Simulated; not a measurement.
# Si4N4O2, r2SCAN: a self-consistent calculation at fixed positions

Program: an electronic-structure code (development build), plane waves with its own PAW datasets. The cell is a known structure type with other elements put in, at an estimated volume. It was generated, and needn't be a real material.

## Input

Lengths are in Å, energies in eV and positions fractional. Keys for the starting density, mixing and convergence are left out.

```yaml
crystal:
  lattice:
    - [4.533669, 2.79786, 0.0]
    - [4.533669, -2.79786, 0.0]
    - [0.0, 0.0, -4.969947]
  atoms:
    - { symbol: Si, position: [0.319, 0.029, 0.643] }
    - { symbol: Si, position: [0.681, 0.971, 0.143] }
    - { symbol: Si, position: [0.971, 0.681, 0.643] }
    - { symbol: Si, position: [0.029, 0.319, 0.143] }
    - { symbol: "N", position: [0.34, 0.056, 0.299] }
    - { symbol: "N", position: [0.66, 0.944, 0.799] }
    - { symbol: "N", position: [0.944, 0.66, 0.299] }
    - { symbol: "N", position: [0.056, 0.34, 0.799] }
    - { symbol: O, position: [0.272, 0.728, 0.77] }
    - { symbol: O, position: [0.728, 0.272, 0.27] }
kpoints:
  mp_grid: { grid: [4, 4, 4], shift: [0.0, 0.0, 0.0] }
magnetization:
  spin_polarized: false
scf:
  occupations: { method: gaussian, width: 0.0686 }
  lower_state_search: "off"
hamiltonian:
  pseudopotentials: { kind: paw }
  xc: r2scan
basis:
  ecutwfc: 500
```

## Result

- Free energy: -5242.6802 eV per cell, -524.2680 eV per atom (its zero depends on the PAW datasets)
- Energy extrapolated to zero smearing: -5242.6802 eV per cell
- Valence electrons: 48
- k-points at the start of the run: 21
- Spin: not polarised

Electrons near each atom are the smooth valence density's integral over a sphere (radii in Å: Si 1.40, N 1.02, O 0.95). The spheres may overlap, only waves up to 11 Å⁻¹ are summed, and the values aren't ionic charges.

| Atom | Electrons |
|---|---|
| Si 1 | 4.92 |
| Si 2 | 4.92 |
| Si 3 | 4.92 |
| Si 4 | 4.92 |
| N 5 | 5.24 |
| N 6 | 5.24 |
| N 7 | 5.24 |
| N 8 | 5.24 |
| O 9 | 5.71 |
| O 10 | 5.71 |

Long-wave Fourier components of the smooth valence density, as its integral over the cell times exp(-iG·r), in electrons:

| h k l | d, Å | Re | Im |
|---|---|---|---|
| 0 1 0 | 4.762 | 4.34 | 0.00 |
| 1 0 0 | 4.762 | 4.34 | 0.00 |
| 1 1 0 | 4.534 | -7.54 | 0.00 |
| 0 1 1 | 3.438 | -7.17 | -1.06 |
| 0 1 -1 | 3.438 | 7.17 | -1.06 |
| 1 0 1 | 3.438 | 7.17 | 1.06 |
| 1 0 -1 | 3.438 | -7.17 | 1.06 |
| 1 -1 0 | 2.798 | -11.8 | 0.00 |
| 1 2 0 | 2.659 | -9.28 | 0.00 |
| 2 1 0 | 2.659 | -9.28 | 0.00 |
| 0 0 2 | 2.485 | -17.8 | 7.18 |
| 1 -1 1 | 2.438 | -11.6 | 4.81 |
| 1 -1 -1 | 2.438 | 11.6 | 4.81 |
| 0 2 0 | 2.381 | -5.25 | 0.00 |

This state isn't known to be the ground state.
